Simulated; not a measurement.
# Rh4Si4, r2SCAN: a self-consistent calculation at fixed positions

Program: an electronic-structure code (development build), plane waves with its own PAW datasets. The cell is strained, with displaced atoms. It was generated, and needn't be a real material.

## Input

Lengths are in Å, energies in eV and positions fractional. Keys for the starting density, mixing and convergence are left out.

```yaml
crystal:
  lattice:
    - [4.741998, 0.019991, -0.005151]
    - [0.019904, 4.695759, 0.034307]
    - [2.23576, 0.046837, 5.11178]
  atoms:
    - { symbol: Rh, position: [0.192918, 0.867468, 0.09965] }
    - { symbol: Rh, position: [0.298165, 0.367839, 0.415338] }
    - { symbol: Rh, position: [0.787302, 0.167288, 0.898807] }
    - { symbol: Rh, position: [0.701026, 0.674453, 0.640776] }
    - { symbol: Si, position: [0.174984, 0.872479, 0.580618] }
    - { symbol: Si, position: [0.262466, 0.333792, 0.927225] }
    - { symbol: Si, position: [0.780881, 0.136611, 0.393578] }
    - { symbol: Si, position: [0.673624, 0.6424, 0.12625] }
kpoints:
  mp_grid: { grid: [4, 4, 4], shift: [0.0, 0.5, 0.5] }
magnetization:
  spin_polarized: true
scf:
  occupations: { method: fermi_dirac }
hamiltonian:
  pseudopotentials: { kind: paw }
  xc: r2scan
basis:
  ecutwfc: 500
```

## Result

- Free energy: -28222.2050 eV per cell, -3527.7756 eV per atom (its zero depends on the PAW datasets)
- Energy extrapolated to zero smearing: -28222.1836 eV per cell
- Valence electrons: 84
- k-points at the start of the run: 32
- Spin: collinear, with every site's spin moment under 0.01 μB

Electrons near each atom are the smooth valence density's integral over a sphere (radii in Å: Rh 1.40, Si 1.40). The spheres may overlap, only waves up to 11 Å⁻¹ are summed, and the values aren't ionic charges.

| Atom | Electrons |
|---|---|
| Rh 1 | 16.54 |
| Rh 2 | 16.55 |
| Rh 3 | 16.51 |
| Rh 4 | 16.44 |
| Si 5 | 3.64 |
| Si 6 | 3.54 |
| Si 7 | 3.51 |
| Si 8 | 3.60 |

Long-wave Fourier components of the smooth valence density, as the integral over the cell of the density times exp(-iG·r), in electrons:

| h k l | d, Å | Re | Im |
|---|---|---|---|
| 0 0 1 | 5.114 | 1.57 | 2.94 |
| 0 1 0 | 4.695 | 1.06 | 0.05 |
| 1 0 0 | 4.347 | 0.00 | 0.46 |
| 1 0 1 | 4.256 | -16.7 | 1.52 |
| 0 1 1 | 3.484 | 17.6 | -1.83 |
| 0 1 -1 | 3.434 | 19.9 | 0.36 |
| 1 1 0 | 3.193 | 8.35 | 0.63 |
| 1 -1 0 | 3.187 | 9.15 | 0.64 |
| 1 1 1 | 3.176 | 30.2 | -7.83 |
| 1 -1 1 | 3.132 | -29.5 | -2.84 |
| 1 0 -1 | 2.805 | 30.6 | 3.37 |
| 1 0 2 | 2.732 | 0.60 | -7.74 |
| 0 0 2 | 2.557 | 8.99 | -0.97 |
| 1 -1 -1 | 2.415 | -14.6 | -4.61 |

This state isn't known to be the ground state.
